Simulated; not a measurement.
# K3ScZn4Sb4, r2SCAN: a self-consistent calculation at fixed positions

Program: an electronic-structure code (development build), plane waves with its own PAW datasets. The cell is a crystal's, with a point defect. It was generated, and needn't be a real material.

## Input

Lengths are in Å, energies in eV and positions fractional. Keys for the starting density, mixing and convergence are left out.

```yaml
crystal:
  lattice:
    - [6.951524, 3.72861, -0.069855]
    - [-2.265251, 3.638676, -0.063223]
    - [-0.00767, -0.173268, 10.046899]
  atoms:
    - { symbol: K, position: [0.004005, 0.965964, 0.005858] }
    - { symbol: K, position: [0.503909, 0.453487, 0.007887] }
    - { symbol: K, position: [0.998531, 0.02244, 0.511563] }
    - { symbol: Sc, position: [0.506209, 0.542015, 0.511409] }
    - { symbol: Zn, position: [0.161296, 0.494767, 0.744444] }
    - { symbol: Zn, position: [0.704466, 0.999859, 0.743938] }
    - { symbol: Zn, position: [0.324322, 0.975046, 0.244937] }
    - { symbol: Zn, position: [0.840162, 0.499692, 0.247734] }
    - { symbol: Sb, position: [0.156323, 0.545324, 0.246464] }
    - { symbol: Sb, position: [0.685008, 0.012144, 0.25666] }
    - { symbol: Sb, position: [0.329102, 0.018997, 0.7517] }
    - { symbol: Sb, position: [0.8195, 0.539436, 0.757608] }
kpoints:
  mp_grid: { grid: [3, 4, 2], shift: [0.0, 0.0, 0.5] }
magnetization:
  spin_polarized: false
scf:
  occupations: { method: fermi_dirac }
  lower_state_search: "off"
hamiltonian:
  pseudopotentials: { kind: paw }
  xc: r2scan
basis:
  ecutwfc: 500
```

## Result

- Free energy: -46068.8551 eV per cell, -3839.0713 eV per atom (its zero depends on the PAW datasets)
- Energy extrapolated to zero smearing: -46068.7675 eV per cell
- Valence electrons: 146
- k-points at the start of the run: 12
- Spin: not polarised

Electrons near each atom are the smooth valence density's integral over a sphere (radii in Å: K 1.40, Sc 1.40, Zn 1.40, Sb 1.40). The spheres may overlap, only waves up to 11 Å⁻¹ are summed, and the values aren't ionic charges.

| Atom | Electrons |
|---|---|
| K 1 | 7.87 |
| K 2 | 7.85 |
| K 3 | 7.88 |
| Sc 4 | 9.16 |
| Zn 5 | 11.34 |
| Zn 6 | 11.57 |
| Zn 7 | 11.43 |
| Zn 8 | 11.53 |
| Sb 9 | 13.42 |
| Sb 10 | 13.27 |
| Sb 11 | 13.25 |
| Sb 12 | 13.44 |

Long-wave Fourier components of the smooth valence density, as its integral over the cell times exp(-iG·r), in electrons:

| h k l | d, Å | Re | Im |
|---|---|---|---|
| 0 0 1 | 10.042 | -1.64 | 0.61 |
| 1 0 0 | 7.871 | 3.37 | 2.68 |
| 1 0 -1 | 6.255 | 3.11 | 0.09 |
| 1 0 1 | 6.137 | 1.15 | -2.07 |
| 0 0 2 | 5.021 | -60.7 | -4.05 |
| 0 1 0 | 4.276 | -0.43 | 5.65 |
| 1 0 -2 | 4.271 | -3.75 | -1.48 |
| 1 0 2 | 4.196 | -8.02 | -1.35 |
| 0 1 -1 | 3.978 | -2.29 | -1.31 |
| 2 0 0 | 3.935 | -20.6 | 0.93 |
| 0 1 1 | 3.892 | 2.72 | -1.27 |
| 1 -1 0 | 3.864 | -12.4 | -3.29 |
| 2 0 -1 | 3.689 | 3.33 | 4.53 |
| 1 1 0 | 3.659 | -10.5 | 2.90 |

This state isn't known to be the ground state.
